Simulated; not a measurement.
# Tl2CdGeSe4, PBEsol: a self-consistent calculation at fixed positions

Program: an electronic-structure code (development build), plane waves with its own PAW datasets. The cell is a slab in vacuum. It was generated, and needn't be a real material.

## Input

Lengths are in Å, energies in eV and positions fractional. Keys for the starting density, mixing and convergence are left out.

```yaml
crystal:
  lattice:
    - [6.756607, 0.0, 0.0]
    - [-1.754775, -6.513073, 0.0]
    - [0.0, 0.0, 17.465177]
  atoms:
    - { symbol: Tl, position: [0.199492, 0.808109, 0.219888] }
    - { symbol: Tl, position: [0.402039, 0.594428, 0.06722] }
    - { symbol: Cd, position: [0.688963, 0.290246, 0.22416] }
    - { symbol: Ge, position: [0.901558, 0.111602, 0.061209] }
    - { symbol: Se, position: [0.287842, 0.08768, 0.048041] }
    - { symbol: Se, position: [0.887547, 0.481646, 0.081209] }
    - { symbol: Se, position: [0.31029, 0.340237, 0.244173] }
    - { symbol: Se, position: [0.742728, 0.91482, 0.185844] }
kpoints:
  mp_grid: { grid: [3, 3, 1], shift: [0.5, 0.0, 0.0] }
magnetization:
  spin_polarized: false
scf:
  occupations: { method: fermi_dirac }
  lower_state_search: "off"
hamiltonian:
  pseudopotentials: { kind: paw }
  xc: pbesol
basis:
  ecutwfc: 420
```

## Result

- Free energy: -56724.5937 eV per cell, -7090.5742 eV per atom (its zero depends on the PAW datasets)
- Energy extrapolated to zero smearing: -56724.4692 eV per cell
- Valence electrons: 124
- k-points at the start of the run: 5
- Spin: not polarised

Electrons near each atom are the smooth valence density's integral over a sphere (radii in Å: Tl 1.40, Cd 1.40, Ge 1.40, Se 1.40). The spheres may overlap, only waves up to 11 Å⁻¹ are summed, and the values aren't ionic charges.

| Atom | Electrons |
|---|---|
| Tl 1 | 11.10 |
| Tl 2 | 11.11 |
| Cd 3 | 18.56 |
| Ge 4 | 12.56 |
| Se 5 | 14.72 |
| Se 6 | 14.83 |
| Se 7 | 14.74 |
| Se 8 | 14.84 |

Long-wave Fourier components of the smooth valence density, as its integral over the cell times exp(-iG·r), in electrons:

| h k l | d, Å | Re | Im |
|---|---|---|---|
| 0 0 1 | 17.465 | 65.6 | -85.0 |
| 0 0 2 | 8.733 | -16.8 | -62.1 |
| 1 0 0 | 6.524 | -0.55 | 3.30 |
| 0 1 0 | 6.513 | 2.54 | -23.4 |
| 1 0 1 | 6.112 | 13.3 | 6.41 |
| 1 0 -1 | 6.112 | 0.29 | -3.11 |
| 0 1 1 | 6.103 | -11.7 | -8.62 |
| 0 1 -1 | 6.103 | 20.6 | -9.43 |
| 0 0 3 | 5.822 | -11.5 | -3.13 |
| 1 -1 0 | 5.359 | -2.04 | -1.63 |
| 1 0 2 | 5.226 | 24.1 | -14.1 |
| 1 0 -2 | 5.226 | 2.02 | -2.05 |
| 0 1 2 | 5.221 | -0.81 | 2.10 |
| 0 1 -2 | 5.221 | 7.42 | 8.14 |

This state isn't known to be the ground state.
